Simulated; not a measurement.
# CeNi5, r2SCAN: a self-consistent calculation at fixed positions

Program: an electronic-structure code (development build), plane waves with its own PAW datasets. The cell is strained, with displaced atoms. It was generated, and needn't be a real material.

## Input

Lengths are in Å, energies in eV and positions fractional. Keys for the starting density, mixing and convergence are left out.

```yaml
crystal:
  lattice:
    - [4.998304, 0.027518, -0.06244]
    - [-2.475321, 4.283254, 0.010626]
    - [-0.051114, -0.019466, 4.058129]
  atoms:
    - { symbol: Ce, position: [0.989763, 0.994334, 0.991906], spin: 1.0 }
    - { symbol: Ni, position: [0.332571, 0.674845, 0.002624], spin: 2.0 }
    - { symbol: Ni, position: [0.66704, 0.335775, 0.99914], spin: 2.0 }
    - { symbol: Ni, position: [0.509965, 0.001623, 0.516723], spin: 2.0 }
    - { symbol: Ni, position: [0.49923, 0.494649, 0.502466], spin: 2.0 }
    - { symbol: Ni, position: [0.991796, 0.485849, 0.496907], spin: 2.0 }
kpoints:
  mp_grid: { grid: [4, 4, 5], shift: [0.0, 0.0, 0.5] }
magnetization:
  spin_polarized: true
scf:
  occupations: { method: fermi_dirac, width: 0.1076 }
hamiltonian:
  pseudopotentials: { kind: paw }
  xc: r2scan
basis:
  ecutwfc: 500
```

## Result

- Free energy: -35817.7654 eV per cell, -5969.6276 eV per atom (its zero depends on the PAW datasets)
- Energy extrapolated to zero smearing: -35817.6415 eV per cell
- Valence electrons: 102
- k-points at the start of the run: 42
- Spin: collinear
- Total spin moment of the cell: about 1.2 μB

Electrons near each atom are the smooth valence density's integral over a sphere (radii in Å: Ce 1.40, Ni 1.38). The spheres may overlap, only waves up to 11 Å⁻¹ are summed, and the values aren't ionic charges. The spin moments are the program's own, from other spheres that don't overlap.

| Atom | Electrons | Spin moment, μB |
|---|---|---|
| Ce 1 | 9.32 | -0.68 |
| Ni 2 | 17.78 | 0.43 |
| Ni 3 | 17.82 | 0.42 |
| Ni 4 | 17.83 | 0.53 |
| Ni 5 | 17.82 | 0.53 |
| Ni 6 | 17.81 | 0.52 |

Long-wave Fourier components of the smooth valence density, as its integral over the cell times exp(-iG·r), in electrons:

| h k l | d, Å | Re | Im |
|---|---|---|---|
| 1 0 0 | 4.340 | -23.9 | 2.17 |
| 1 -1 0 | 4.299 | -24.5 | 0.61 |
| 0 1 0 | 4.297 | -23.4 | -1.30 |
| 0 0 1 | 4.057 | -8.35 | 1.73 |
| 1 0 -1 | 3.004 | 4.88 | 0.39 |
| 1 -1 -1 | 2.976 | 3.67 | -0.55 |
| 0 1 -1 | 2.964 | 4.62 | 0.63 |
| 0 1 1 | 2.936 | 5.05 | 4.14 |
| 1 -1 1 | 2.926 | 3.92 | -1.81 |
| 1 0 1 | 2.925 | 3.98 | -2.79 |
| 2 -1 0 | 2.498 | 15.2 | -0.13 |
| 1 1 0 | 2.497 | 15.4 | -0.85 |
| 1 -2 0 | 2.474 | 15.0 | 1.38 |
| 2 0 0 | 2.170 | 24.0 | 0.10 |

This state isn't known to be the ground state. An open f shell has many self-consistent states, and a run often ends in a higher one.
